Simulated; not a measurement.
# O6B2Ba6As2, a composed functional: a self-consistent calculation at fixed positions

Program: an electronic-structure code (development build), plane waves with its own PAW datasets. The cell is a slab in vacuum. It was generated, and needn't be a real material.

## Input

Lengths are in Å, energies in eV and positions fractional. Keys for the starting density, mixing and convergence are left out.

```yaml
crystal:
  lattice:
    - [13.35107, 0.0, 0.0]
    - [0.162901, -5.548356, 0.0]
    - [0.0, 0.0, 14.450637]
  atoms:
    - { symbol: O, position: [0.236187, 0.905049, 0.224501] }
    - { symbol: O, position: [0.74339, 0.432354, 0.205165] }
    - { symbol: O, position: [0.23876, 0.61914, 0.048126] }
    - { symbol: O, position: [0.746051, 0.826831, 0.224034] }
    - { symbol: O, position: [0.252556, 0.339283, 0.232513] }
    - { symbol: O, position: [0.748805, 0.577984, 0.084795] }
    - { symbol: B, position: [0.736422, 0.630423, 0.171642] }
    - { symbol: B, position: [0.233987, 0.138883, 0.290221] }
    - { symbol: Ba, position: [0.092296, 0.60239, 0.171909] }
    - { symbol: Ba, position: [0.598705, 0.097476, 0.280976] }
    - { symbol: Ba, position: [0.398346, 0.623884, 0.172989] }
    - { symbol: Ba, position: [0.888375, 0.092002, 0.280128] }
    - { symbol: Ba, position: [0.241199, 0.093996, 0.050027] }
    - { symbol: Ba, position: [0.740686, 0.093477, 0.059949] }
    - { symbol: As, position: [0.99652, 0.126671, 0.063384] }
    - { symbol: As, position: [0.486922, 0.082862, 0.064932] }
kpoints:
  mp_grid: { grid: [2, 3, 1], shift: [0.5, 0.5, 0.0] }
magnetization:
  spin_polarized: false
scf:
  occupations: { method: gaussian, width: 0.0328 }
  lower_state_search: "off"
hamiltonian:
  pseudopotentials: { kind: paw }
  xc: { exchange: { rpbe: 0.72, rpw86: 0.28 }, correlation: pbe }
basis:
  ecutwfc: 420
```

## Result

- Free energy: -49315.8581 eV per cell, -3082.2411 eV per atom (its zero depends on the PAW datasets)
- Energy extrapolated to zero smearing: -49315.8567 eV per cell
- Valence electrons: 132
- k-points at the start of the run: 3
- Spin: not polarised

Electrons near each atom are the smooth valence density's integral over a sphere (radii in Å: O 0.95, B 1.15, Ba 1.40, As 1.40). The spheres may overlap, only waves up to 11 Å⁻¹ are summed, and the values aren't ionic charges.

| Atom | Electrons |
|---|---|
| O 1 | 5.62 |
| O 2 | 6.00 |
| O 3 | 5.50 |
| O 4 | 5.90 |
| O 5 | 5.74 |
| O 6 | 5.89 |
| B 7 | 6.80 |
| B 8 | 3.34 |
| Ba 9 | 7.37 |
| Ba 10 | 7.36 |
| Ba 11 | 7.36 |
| Ba 12 | 7.35 |
| Ba 13 | 7.38 |
| Ba 14 | 7.35 |
| As 15 | 13.85 |
| As 16 | 13.88 |

Long-wave Fourier components of the smooth valence density, as its integral over the cell times exp(-iG·r), in electrons:

| h k l | d, Å | Re | Im |
|---|---|---|---|
| 0 0 1 | 14.451 | 66.3 | -86.6 |
| 1 0 0 | 13.345 | 0.36 | -0.43 |
| 1 0 1 | 9.804 | 3.06 | -5.09 |
| 1 0 -1 | 9.804 | -2.02 | -5.33 |
| 0 0 2 | 7.225 | -9.38 | -55.5 |
| 2 0 0 | 6.673 | -18.5 | -1.75 |
| 1 0 2 | 6.354 | -2.78 | -5.42 |
| 1 0 -2 | 6.354 | 4.10 | -5.28 |
| 2 0 1 | 6.058 | -3.15 | 18.2 |
| 2 0 -1 | 6.058 | 0.04 | -18.2 |
| 0 1 0 | 5.548 | 23.0 | -14.9 |
| 0 1 1 | 5.180 | 7.15 | -18.0 |
| 0 1 -1 | 5.180 | 17.5 | 0.87 |
| 1 1 0 | 5.177 | 0.51 | 1.12 |

This state isn't known to be the ground state.
